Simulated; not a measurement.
# F6CdPd, PBE: a self-consistent calculation at fixed positions

Program: an electronic-structure code (development build), plane waves with its own PAW datasets. The cell is strained, with displaced atoms. It was generated, and needn't be a real material.

## Input

Lengths are in Å, energies in eV and positions fractional. Keys for the starting density, mixing and convergence are left out.

```yaml
crystal:
  lattice:
    - [5.276209, -0.001463, 0.001695]
    - [-2.639372, 4.476468, 0.018463]
    - [-2.636926, 1.513698, 4.908367]
  atoms:
    - { symbol: F, position: [0.261914, 0.086295, 0.742747] }
    - { symbol: F, position: [0.90848, 0.410572, 0.741406] }
    - { symbol: F, position: [0.575438, 0.739203, 0.747095] }
    - { symbol: F, position: [0.768521, 0.898401, 0.263539] }
    - { symbol: F, position: [0.090588, 0.585838, 0.248201] }
    - { symbol: F, position: [0.410717, 0.248617, 0.247136] }
    - { symbol: Cd, position: [0.507362, 0.503828, 0.504746] }
    - { symbol: Pd, position: [0.009377, 0.007903, 0.00479] }
kpoints:
  mp_grid: { grid: [4, 4, 4], shift: [0.0, 0.5, 0.5] }
magnetization:
  spin_polarized: false
scf:
  occupations: { method: fermi_dirac }
  lower_state_search: "off"
hamiltonian:
  pseudopotentials: { kind: paw }
  xc: pbe
basis:
  ecutwfc: 420
```

## Result

- Free energy: -20072.0889 eV per cell, -2509.0111 eV per atom (its zero depends on the PAW datasets)
- Energy extrapolated to zero smearing: -20072.0776 eV per cell
- Valence electrons: 80
- k-points at the start of the run: 32
- Spin: not polarised

Electrons near each atom are the smooth valence density's integral over a sphere (radii in Å: F 0.96, Cd 1.40, Pd 1.40). The spheres may overlap, only waves up to 11 Å⁻¹ are summed, and the values aren't ionic charges.

| Atom | Electrons |
|---|---|
| F 1 | 6.61 |
| F 2 | 6.62 |
| F 3 | 6.61 |
| F 4 | 6.63 |
| F 5 | 6.60 |
| F 6 | 6.61 |
| Cd 7 | 18.96 |
| Pd 8 | 16.84 |

Long-wave Fourier components of the smooth valence density, as its integral over the cell times exp(-iG·r), in electrons:

| h k l | d, Å | Re | Im |
|---|---|---|---|
| 0 0 1 | 4.903 | -3.12 | 0.09 |
| 1 -1 -1 | 4.348 | -1.98 | 1.34 |
| 1 0 0 | 4.348 | -2.14 | -0.56 |
| 0 1 0 | 4.271 | -2.72 | 0.07 |
| 1 -1 0 | 3.861 | 29.5 | -1.32 |
| 1 0 -1 | 3.857 | 28.7 | 0.27 |
| 0 1 1 | 3.838 | 28.8 | -2.09 |
| 1 0 1 | 2.865 | 23.2 | -3.71 |
| 1 -1 -2 | 2.864 | 24.1 | 0.95 |
| 0 1 -1 | 2.829 | 22.5 | -0.24 |
| 2 -1 -1 | 2.638 | 6.94 | 0.39 |
| 1 -2 -1 | 2.598 | 7.46 | 2.35 |
| 1 1 0 | 2.597 | 7.83 | -2.14 |
| 0 1 2 | 2.468 | -2.46 | 0.46 |

This state isn't known to be the ground state.
